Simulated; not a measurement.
# TiI4, r2SCAN: a self-consistent calculation at fixed positions

Program: an electronic-structure code (development build), plane waves with its own PAW datasets. The system is an isolated atom, molecule or cluster in a periodic box.

## Input

Lengths are in Å, energies in eV and positions fractional. Keys for the starting density, mixing and convergence are left out.

```yaml
crystal:
  lattice:
    - [13.69316, 0.0, 0.0]
    - [0.0, 13.13576, 0.0]
    - [0.0, 0.0, 13.439978]
  atoms:
    - { symbol: Ti, position: [0.489376039, 0.482527182, 0.460949808] }
    - { symbol: I, position: [0.455848666, 0.653089816, 0.339057754] }
    - { symbol: I, position: [0.332788684, 0.346910184, 0.442287951] }
    - { symbol: I, position: [0.494831441, 0.538960276, 0.660942246] }
    - { symbol: I, position: [0.667211316, 0.388993752, 0.394356589] }
kpoints:
  mp_grid: { grid: [1, 1, 1], shift: [0.0, 0.0, 0.0] }
magnetization:
  spin_polarized: false
scf:
  occupations: { method: gaussian, width: 0.018 }
  lower_state_search: "off"
hamiltonian:
  pseudopotentials: { kind: paw }
  xc: r2scan
basis:
  ecutwfc: 500
```

## Result

- Free energy: -32619.2840 eV per cell, -6523.8568 eV per atom (its zero depends on the PAW datasets)
- Energy extrapolated to zero smearing: -32619.2840 eV per cell
- Valence electrons: 80
- k-points at the start of the run: 1
- Spin: not polarised

Electrons near each atom are the smooth valence density's integral over a sphere (radii in Å: Ti 1.40, I 1.40). The spheres may overlap, only waves up to 11 Å⁻¹ are summed, and the values aren't ionic charges.

| Atom | Electrons |
|---|---|
| Ti 1 | 10.35 |
| I 2 | 15.03 |
| I 3 | 15.03 |
| I 4 | 15.03 |
| I 5 | 15.02 |

Long-wave Fourier components of the smooth valence density, as its integral over the cell times exp(-iG·r), in electrons:

| h k l | d, Å | Re | Im |
|---|---|---|---|
| 1 0 0 | 13.693 | -60.3 | -5.80 |
| 0 0 1 | 13.440 | -57.1 | -18.8 |
| 0 1 0 | 13.136 | -58.9 | -7.85 |
| 1 0 1 | 9.592 | 41.4 | 15.3 |
| 1 0 -1 | 9.592 | 41.0 | -4.58 |
| 1 1 0 | 9.479 | 47.1 | -2.55 |
| 1 -1 0 | 9.479 | 44.8 | 4.65 |
| 0 1 1 | 9.394 | 38.5 | 20.6 |
| 0 1 -1 | 9.394 | 45.4 | 4.37 |
| 1 1 1 | 7.746 | -33.4 | -10.3 |
| 1 1 -1 | 7.746 | -26.6 | 2.76 |
| 1 -1 1 | 7.746 | -33.5 | 3.07 |
| 1 -1 -1 | 7.746 | -33.1 | -0.78 |
| 2 0 0 | 6.847 | 23.0 | 10.3 |

This state isn't known to be the ground state.
